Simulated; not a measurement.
# Se4Tb2Rb2, PBE +U: a self-consistent calculation at fixed positions

Program: an electronic-structure code (development build), plane waves with its own PAW datasets. The cell is strained, with displaced atoms. It was generated, and needn't be a real material.

## Input

Lengths are in Å, energies in eV and positions fractional. Keys for the starting density, mixing and convergence are left out.

```yaml
crystal:
  lattice:
    - [6.286246, 3.681561, -0.007105]
    - [-2.086706, 3.666476, -0.007898]
    - [2.096155, 1.210591, 7.706628]
  atoms:
    - { symbol: Se, position: [0.265701, 0.519275, 0.699219] }
    - { symbol: Se, position: [0.771245, 0.993327, 0.6939] }
    - { symbol: Se, position: [0.235102, 0.992982, 0.296231] }
    - { symbol: Se, position: [0.739211, 0.495832, 0.302955] }
    - { symbol: Tb, position: [0.007988, 0.494265, 0.500632] }
    - { symbol: Tb, position: [0.499775, 0.016358, 0.502577] }
    - { symbol: Rb, position: [0.99068, 0.995587, 0.010684] }
    - { symbol: Rb, position: [0.500819, 0.51038, 0.004725] }
kpoints:
  mp_grid: { grid: [3, 4, 3], shift: [0.5, 0.5, 0.5] }
magnetization:
  spin_polarized: true
scf:
  occupations: { method: fermi_dirac }
hamiltonian:
  pseudopotentials: { kind: paw }
  xc: pbe
  hubbard:
    projectors: all-electron-ortho-atomic
    sites: [{ species: Tb, l: f, u_eff: 5.07 }]
basis:
  ecutwfc: 420
```

## Result

- Free energy: -48311.5093 eV per cell, -6038.9387 eV per atom (its zero depends on the PAW datasets)
- Energy extrapolated to zero smearing: -48311.5093 eV per cell
- Valence electrons: 120
- k-points at the start of the run: 18
- Spin: collinear
- Total spin moment of the cell: about 0.0 μB

Electrons near each atom are the smooth valence density's integral over a sphere (radii in Å: Se 1.40, Tb 1.40, Rb 1.40). The spheres may overlap, only waves up to 11 Å⁻¹ are summed, and the values aren't ionic charges. The spin moments are the program's own, from other spheres that don't overlap.

| Atom | Electrons | Spin moment, μB |
|---|---|---|
| Se 1 | 15.14 | -0.01 |
| Se 2 | 15.14 | 0.01 |
| Se 3 | 15.13 | 0.01 |
| Se 4 | 15.14 | -0.01 |
| Tb 5 | 16.64 | -5.99 |
| Tb 6 | 16.63 | 5.99 |
| Rb 7 | 7.48 | 0.00 |
| Rb 8 | 7.48 | 0.00 |

Long-wave Fourier components of the smooth valence density, as its integral over the cell times exp(-iG·r), in electrons:

| h k l | d, Å | Re | Im |
|---|---|---|---|
| 0 0 1 | 7.709 | -38.1 | -0.64 |
| 1 0 0 | 6.952 | 0.87 | -0.40 |
| 1 0 1 | 6.158 | -0.21 | -0.12 |
| 1 0 -1 | 4.533 | -0.35 | 0.52 |
| 0 1 0 | 4.218 | 0.02 | 0.95 |
| 1 0 2 | 3.901 | -0.87 | 0.50 |
| 0 0 2 | 3.854 | -2.51 | -2.57 |
| 0 1 -1 | 3.706 | 1.81 | 1.86 |
| 0 1 1 | 3.695 | -1.49 | 1.37 |
| 1 1 0 | 3.627 | -9.01 | 1.40 |
| 2 0 1 | 3.597 | -9.38 | 1.41 |
| 1 -1 0 | 3.586 | -12.5 | 0.06 |
| 1 1 1 | 3.494 | -11.8 | -1.75 |
| 2 0 0 | 3.476 | -11.8 | 0.95 |

This state isn't known to be the ground state. An open f shell has many self-consistent states, and a run often ends in a higher one.
